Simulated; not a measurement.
# O4Ag2Cu2, PBE +U: a self-consistent calculation at fixed positions

Program: an electronic-structure code (development build), plane waves with its own PAW datasets. The cell matches entry 1509289 of the Crystallography Open Database, at 1.046 times its volume per atom.

## Input

Lengths are in Å, energies in eV and positions fractional. Keys for the starting density, mixing and convergence are left out.

```yaml
crystal:
  lattice:
    - [6.16777489, 0.0, 0.0]
    - [0.0, 2.85141321, 0.0]
    - [1.84104365, 0.0, -5.67052367]
  atoms:
    - { symbol: O, position: [0.1457, 0.0, 0.301] }
    - { symbol: O, position: [0.6457, 0.5, 0.301] }
    - { symbol: O, position: [0.3543, 0.5, 0.699] }
    - { symbol: O, position: [0.8543, 0.0, 0.699] }
    - { symbol: Ag, position: [0.0, 0.0, 0.0] }
    - { symbol: Ag, position: [0.5, 0.5, 0.0] }
    - { symbol: Cu, position: [0.0, 0.5, 0.5] }
    - { symbol: Cu, position: [0.5, 0.0, 0.5] }
kpoints:
  mp_grid: { grid: [3, 6, 3], shift: [0.5, 0.5, 0.0] }
magnetization:
  spin_polarized: false
scf:
  occupations: { method: fermi_dirac, width: 0.068 }
hamiltonian:
  pseudopotentials: { kind: paw }
  xc: pbe
  hubbard:
    projectors: all-electron-ortho-atomic
    sites: [{ species: Cu, l: d, u_eff: 2.65 }]
basis:
  ecutwfc: 420
```

## Result

- Free energy: -30692.5438 eV per cell, -3836.5680 eV per atom (its zero depends on the PAW datasets)
- Energy extrapolated to zero smearing: -30692.5284 eV per cell
- Valence electrons: 100
- k-points at the start of the run: 15
- Spin: not polarised

Electrons near each atom are the smooth valence density's integral over a sphere (radii in Å: O 0.95, Ag 1.40, Cu 1.40). The spheres may overlap, only waves up to 11 Å⁻¹ are summed, and the values aren't ionic charges.

| Atom | Electrons |
|---|---|
| O 1 | 5.56 |
| O 2 | 5.56 |
| O 3 | 5.56 |
| O 4 | 5.56 |
| Ag 5 | 17.89 |
| Ag 6 | 17.89 |
| Cu 7 | 19.33 |
| Cu 8 | 19.33 |

Eigenvalues of the Hubbard occupation matrices (for one spin):

- Cu 7 3d: 0.68 0.98 0.99 0.99 1.00
- Cu 8 3d: 0.68 0.98 0.99 0.99 1.00

Long-wave Fourier components of the smooth valence density, as its integral over the cell times exp(-iG·r), in electrons:

| h k l | d, Å | Re | Im |
|---|---|---|---|
| 0 0 1 | 5.670 | -8.27 | 0.00 |
| 2 0 1 | 3.012 | -18.2 | 0.00 |
| 2 0 0 | 2.933 | 48.8 | 0.00 |
| 0 0 2 | 2.835 | 38.7 | 0.00 |
| 1 1 0 | 2.564 | 4.98 | 0.00 |
| 1 -1 0 | 2.564 | 4.98 | 0.00 |
| 1 1 1 | 2.465 | 33.3 | 0.00 |
| 1 -1 1 | 2.465 | 33.3 | 0.00 |
| 2 0 2 | 2.452 | 59.2 | 0.00 |
| 2 0 -1 | 2.328 | 9.18 | 0.00 |
| 1 1 -1 | 2.227 | 51.5 | 0.00 |
| 1 -1 -1 | 2.227 | 51.5 | 0.00 |
| 1 1 2 | 2.044 | -5.90 | 0.00 |
| 1 -1 2 | 2.044 | -5.90 | 0.00 |

This state isn't known to be the ground state.
